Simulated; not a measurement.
# O8NiH2Li2, a composed functional +U: a self-consistent calculation at fixed positions

Program: an electronic-structure code (development build), plane waves with its own PAW datasets. The cell is a known structure type with other elements put in, then strained and with its atoms displaced. It was generated, and needn't be a real material.

## Input

Lengths are in Å, energies in eV and positions fractional. Keys for the starting density, mixing and convergence are left out.

```yaml
crystal:
  lattice:
    - [4.790556, -0.027252, -0.046393]
    - [2.332057, 5.038137, -0.02277]
    - [-0.209509, 2.207441, 5.229485]
  atoms:
    - { symbol: O, position: [0.031208, 0.232966, 0.935118] }
    - { symbol: O, position: [0.964289, 0.75931, 0.081048] }
    - { symbol: Ni, position: [0.485619, 0.003977, 0.010964] }
    - { symbol: H, position: [0.738544, 0.53129, 0.648504] }
    - { symbol: H, position: [0.276398, 0.470082, 0.323004] }
    - { symbol: O, position: [0.552665, 0.276887, 0.681494] }
    - { symbol: O, position: [0.438318, 0.724384, 0.333788] }
    - { symbol: O, position: [0.962383, 0.725038, 0.54425] }
    - { symbol: O, position: [0.037244, 0.279768, 0.4693] }
    - { symbol: O, position: [0.487899, 0.733817, 0.82513] }
    - { symbol: O, position: [0.520697, 0.247884, 0.188052] }
    - { symbol: Li, position: [0.969248, 0.071592, 0.254178] }
    - { symbol: Li, position: [0.010231, 0.919995, 0.740026] }
kpoints:
  mp_grid: { grid: [4, 4, 4], shift: [0.0, 0.0, 0.0] }
magnetization:
  spin_polarized: false
scf:
  occupations: { method: fermi_dirac }
  lower_state_search: "off"
hamiltonian:
  pseudopotentials: { kind: paw }
  xc: { exchange: r2scan, correlation: pbesol }
  hubbard:
    projectors: all-electron-ortho-atomic
    sites: [{ species: Ni, l: d, u_eff: 6.58 }]
basis:
  ecutwfc: 500
```

## Result

- Free energy: -10818.2791 eV per cell, -832.1753 eV per atom (its zero depends on the PAW datasets)
- Energy extrapolated to zero smearing: -10817.9899 eV per cell
- Valence electrons: 74
- k-points at the start of the run: 36
- Spin: not polarised

Electrons near each atom are the smooth valence density's integral over a sphere (radii in Å: O 0.95, Ni 1.38, H 0.66, Li 1.40). The spheres may overlap, only waves up to 11 Å⁻¹ are summed, and the values aren't ionic charges.

| Atom | Electrons |
|---|---|
| O 1 | 5.38 |
| O 2 | 5.35 |
| Ni 3 | 17.68 |
| H 4 | 0.31 |
| H 5 | 0.32 |
| O 6 | 5.27 |
| O 7 | 5.30 |
| O 8 | 5.26 |
| O 9 | 5.23 |
| O 10 | 5.28 |
| O 11 | 5.35 |
| Li 12 | 3.84 |
| Li 13 | 3.72 |

Eigenvalues of the Hubbard occupation matrices (for one spin):

- Ni 3 3d: 0.53 0.59 0.99 0.99 0.99

Long-wave Fourier components of the smooth valence density, as its integral over the cell times exp(-iG·r), in electrons:

| h k l | d, Å | Re | Im |
|---|---|---|---|
| 0 0 1 | 5.227 | 13.7 | -1.18 |
| 0 1 0 | 4.654 | 15.2 | -0.24 |
| 0 1 1 | 4.437 | 18.3 | -2.31 |
| 1 1 0 | 4.257 | -9.84 | -0.41 |
| 1 0 0 | 4.255 | -10.6 | -0.92 |
| 1 0 -1 | 3.719 | -12.9 | -1.91 |
| 1 1 1 | 3.550 | -10.6 | -0.11 |
| 1 1 -1 | 3.098 | -15.2 | -2.09 |
| 1 0 1 | 2.997 | -15.6 | -0.05 |
| 0 1 -1 | 2.952 | 16.4 | 0.81 |
| 0 1 2 | 2.788 | 7.69 | -2.24 |
| 1 -1 -1 | 2.745 | -11.4 | -3.01 |
| 1 2 1 | 2.676 | -12.4 | -0.65 |
| 0 0 2 | 2.614 | 10.6 | -2.14 |

This state isn't known to be the ground state.
